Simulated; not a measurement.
# AuNiYb, PBE: a self-consistent calculation at fixed positions

Program: an electronic-structure code (development build), plane waves with its own PAW datasets. The cell is a known structure type with other elements put in, then strained and with its atoms displaced. It was generated, and needn't be a real material.

## Input

Lengths are in Å, energies in eV and positions fractional. Keys for the starting density, mixing and convergence are left out.

```yaml
crystal:
  lattice:
    - [0.049085, 2.915056, 2.930989]
    - [2.978438, 0.025922, 2.954153]
    - [2.991775, 2.951556, 0.012585]
  atoms:
    - { symbol: Au, position: [0.001718, 0.001754, 0.004081] }
    - { symbol: Ni, position: [0.233198, 0.240829, 0.265142] }
    - { symbol: Yb, position: [0.476742, 0.512797, 0.510479] }
kpoints:
  mp_grid: { grid: [5, 5, 5], shift: [0.0, 0.0, 0.5] }
magnetization:
  spin_polarized: false
scf:
  occupations: { method: fermi_dirac }
  lower_state_search: "off"
hamiltonian:
  pseudopotentials: { kind: paw }
  xc: pbe
basis:
  ecutwfc: 420
```

## Result

- Free energy: -32784.3184 eV per cell, -10928.1061 eV per atom (its zero depends on the PAW datasets)
- Energy extrapolated to zero smearing: -32784.2449 eV per cell
- Valence electrons: 61
- k-points at the start of the run: 63
- Spin: not polarised

Electrons near each atom are the smooth valence density's integral over a sphere (radii in Å: Au 1.40, Ni 1.38, Yb 1.40). The spheres may overlap, only waves up to 11 Å⁻¹ are summed, and the values aren't ionic charges.

| Atom | Electrons |
|---|---|
| Au 1 | 18.18 |
| Ni 2 | 18.15 |
| Yb 3 | 22.44 |

Long-wave Fourier components of the smooth valence density, as its integral over the cell times exp(-iG·r), in electrons:

| h k l | d, Å | Re | Im |
|---|---|---|---|
| 1 1 1 | 3.427 | -5.68 | 13.8 |
| 0 0 1 | 3.408 | -6.02 | -13.6 |
| 0 1 0 | 3.387 | -3.79 | -13.1 |
| 1 0 0 | 3.352 | -2.98 | -17.0 |
| 0 1 1 | 2.960 | 14.1 | -2.29 |
| 1 1 0 | 2.936 | 14.3 | -1.40 |
| 1 0 1 | 2.920 | 14.0 | 0.73 |
| 1 1 2 | 2.101 | 31.0 | -1.67 |
| 1 2 1 | 2.097 | 30.8 | -0.07 |
| 0 1 -1 | 2.074 | 30.4 | 1.58 |
| 1 0 -1 | 2.072 | 30.0 | 4.85 |
| 2 1 1 | 2.066 | 30.2 | 3.22 |
| 1 -1 0 | 2.057 | 30.0 | 3.26 |
| 1 2 2 | 1.797 | -4.33 | -8.47 |

This state isn't known to be the ground state.
